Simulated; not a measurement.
# Co6Tb2Ga4, PBE +U: a self-consistent calculation at fixed positions

Program: an electronic-structure code (development build), plane waves with its own PAW datasets. The cell matches entry 1524349 of the Crystallography Open Database, at 0.991 times its volume per atom.

## Input

Lengths are in Å, energies in eV and positions fractional. Keys for the starting density, mixing and convergence are left out.

```yaml
crystal:
  lattice:
    - [8.78726873, 0.0, 4.05113728]
    - [-4.39363436, 7.60999607, 0.0]
    - [8.78726873, 0.0, -4.05113728]
  atoms:
    - { symbol: Co, position: [0.0, 0.0, 0.5] }
    - { symbol: Co, position: [0.5, 0.0, 0.0] }
    - { symbol: Co, position: [0.0, 0.5, 0.5] }
    - { symbol: Co, position: [0.5, 0.5, 0.0] }
    - { symbol: Co, position: [0.25, 0.5, 0.75] }
    - { symbol: Co, position: [0.75, 0.5, 0.25] }
    - { symbol: Tb, position: [0.0, 0.0, 0.0] }
    - { symbol: Tb, position: [0.5, 0.0, 0.5] }
    - { symbol: Ga, position: [0.16665, 0.6667, 0.16665] }
    - { symbol: Ga, position: [0.66665, 0.6667, 0.66665] }
    - { symbol: Ga, position: [0.3333, 0.3333, 0.3333] }
    - { symbol: Ga, position: [0.8333, 0.3333, 0.8333] }
kpoints:
  mp_grid: { grid: [3, 3, 3], shift: [0.0, 0.0, 0.0] }
magnetization:
  spin_polarized: true
scf:
  occupations: { method: fermi_dirac, width: 0.1241 }
hamiltonian:
  pseudopotentials: { kind: paw }
  xc: pbe
  hubbard:
    projectors: all-electron-ortho-atomic
    sites:
      - { species: Co, l: d, u_eff: 6.09 }
      - { species: Tb, l: f, u_eff: 7.24 }
basis:
  ecutwfc: 420
```

## Result

- Free energy: -65746.7977 eV per cell, -5478.8998 eV per atom (its zero depends on the PAW datasets)
- Energy extrapolated to zero smearing: -65746.5863 eV per cell
- Valence electrons: 192
- k-points at the start of the run: 14 (the crystal's symmetry wasn't imposed)
- Spin: collinear
- Total spin moment of the cell: about 0.0 μB

Electrons near each atom are the smooth valence density's integral over a sphere (radii in Å: Co 1.39, Tb 1.40, Ga 1.40). The spheres may overlap, only waves up to 11 Å⁻¹ are summed, and the values aren't ionic charges. The spin moments are the program's own, from other spheres that don't overlap.

| Atom | Electrons | Spin moment, μB |
|---|---|---|
| Co 1 | 15.86 | -2.04 |
| Co 2 | 15.86 | 2.04 |
| Co 3 | 15.86 | -2.04 |
| Co 4 | 15.86 | 2.04 |
| Co 5 | 15.85 | -2.04 |
| Co 6 | 15.85 | 2.04 |
| Tb 7 | 16.72 | -5.06 |
| Tb 8 | 16.72 | 5.06 |
| Ga 9 | 11.53 | 0.00 |
| Ga 10 | 11.53 | 0.00 |
| Ga 11 | 11.53 | 0.00 |
| Ga 12 | 11.53 | 0.00 |

Long-wave Fourier components of the smooth valence density, as its integral over the cell times exp(-iG·r), in electrons:

| h k l | d, Å | Re | Im |
|---|---|---|---|
| 1 0 1 | 7.610 | -22.4 | -0.01 |
| 1 -1 1 | 7.610 | -22.4 | -0.01 |
| 0 1 0 | 7.610 | -22.3 | 0.00 |
| 2 -1 2 | 4.394 | 42.5 | 0.03 |
| 1 1 1 | 4.394 | 42.5 | 0.01 |
| 1 -2 1 | 4.394 | 42.5 | 0.01 |
| 1 0 -1 | 4.051 | -16.2 | 0.00 |
| 2 0 2 | 3.805 | 90.6 | -0.01 |
| 2 -2 2 | 3.805 | 90.6 | -0.01 |
| 0 2 0 | 3.805 | 90.6 | 0.00 |
| 0 0 2 | 3.576 | 33.6 | -0.01 |
| 2 0 0 | 3.576 | 33.6 | 0.00 |
| 0 1 -2 | 3.576 | 33.5 | 0.01 |
| 2 -1 0 | 3.576 | 33.6 | -0.01 |

This state isn't known to be the ground state. An open f shell has many self-consistent states, and a run often ends in a higher one.
